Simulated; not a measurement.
# NdMn2Ge2, r2SCAN: a self-consistent calculation at fixed positions

Program: an electronic-structure code (development build), plane waves with its own PAW datasets. The cell is a known structure type with other elements put in, at an estimated volume. It was generated, and needn't be a real material.

## Input

Lengths are in Å, energies in eV and positions fractional. Keys for the starting density, mixing and convergence are left out.

```yaml
crystal:
  lattice:
    - [0.0, 4.088145, 0.0]
    - [4.088145, 0.0, 0.0]
    - [2.044073, 2.044073, -5.377476]
  atoms:
    - { symbol: Nd, position: [0.0, 0.0, 0.0] }
    - { symbol: Mn, position: [0.75, 0.25, 0.5] }
    - { symbol: Mn, position: [0.25, 0.75, 0.5] }
    - { symbol: Ge, position: [0.378, 0.378, 0.244] }
    - { symbol: Ge, position: [0.622, 0.622, 0.756] }
kpoints:
  mp_grid: { grid: [5, 5, 4], shift: [0.5, 0.5, 0.0] }
magnetization:
  spin_polarized: false
scf:
  occupations: { method: fermi_dirac }
  lower_state_search: standard
hamiltonian:
  pseudopotentials: { kind: paw }
  xc: r2scan
basis:
  ecutwfc: 500
```

## Result

- Free energy: -23756.7930 eV per cell, -4751.3586 eV per atom (its zero depends on the PAW datasets)
- Energy extrapolated to zero smearing: -23756.5251 eV per cell
- Valence electrons: 72
- k-points at the start of the run: 51 (the crystal's symmetry wasn't imposed)
- Spin: not polarised

Electrons near each atom are the smooth valence density's integral over a sphere (radii in Å: Nd 1.40, Mn 1.40, Ge 1.40). The spheres may overlap, only waves up to 11 Å⁻¹ are summed, and the values aren't ionic charges.

| Atom | Electrons |
|---|---|
| Nd 1 | 11.55 |
| Mn 2 | 14.56 |
| Mn 3 | 14.56 |
| Ge 4 | 13.28 |
| Ge 5 | 13.28 |

Long-wave Fourier components of the smooth valence density, as its integral over the cell times exp(-iG·r), in electrons:

| h k l | d, Å | Re | Im |
|---|---|---|---|
| 0 0 1 | 5.378 | -15.0 | 0.00 |
| 0 1 1 | 3.821 | -7.32 | 0.00 |
| 1 0 1 | 3.821 | -7.32 | 0.00 |
| 0 1 0 | 3.821 | -7.32 | 0.00 |
| 1 0 0 | 3.821 | -7.32 | 0.00 |
| 1 -1 0 | 2.891 | 4.84 | 0.00 |
| 1 1 1 | 2.891 | 4.84 | 0.00 |
| 0 1 2 | 2.695 | 17.7 | 0.00 |
| 1 0 2 | 2.695 | 17.7 | 0.00 |
| 0 1 -1 | 2.695 | 17.7 | 0.00 |
| 1 0 -1 | 2.695 | 17.7 | 0.00 |
| 0 0 2 | 2.689 | 6.62 | 0.00 |
| 1 1 2 | 2.546 | 24.3 | 0.00 |
| 1 -1 1 | 2.546 | 24.3 | 0.00 |

This state isn't known to be the ground state.
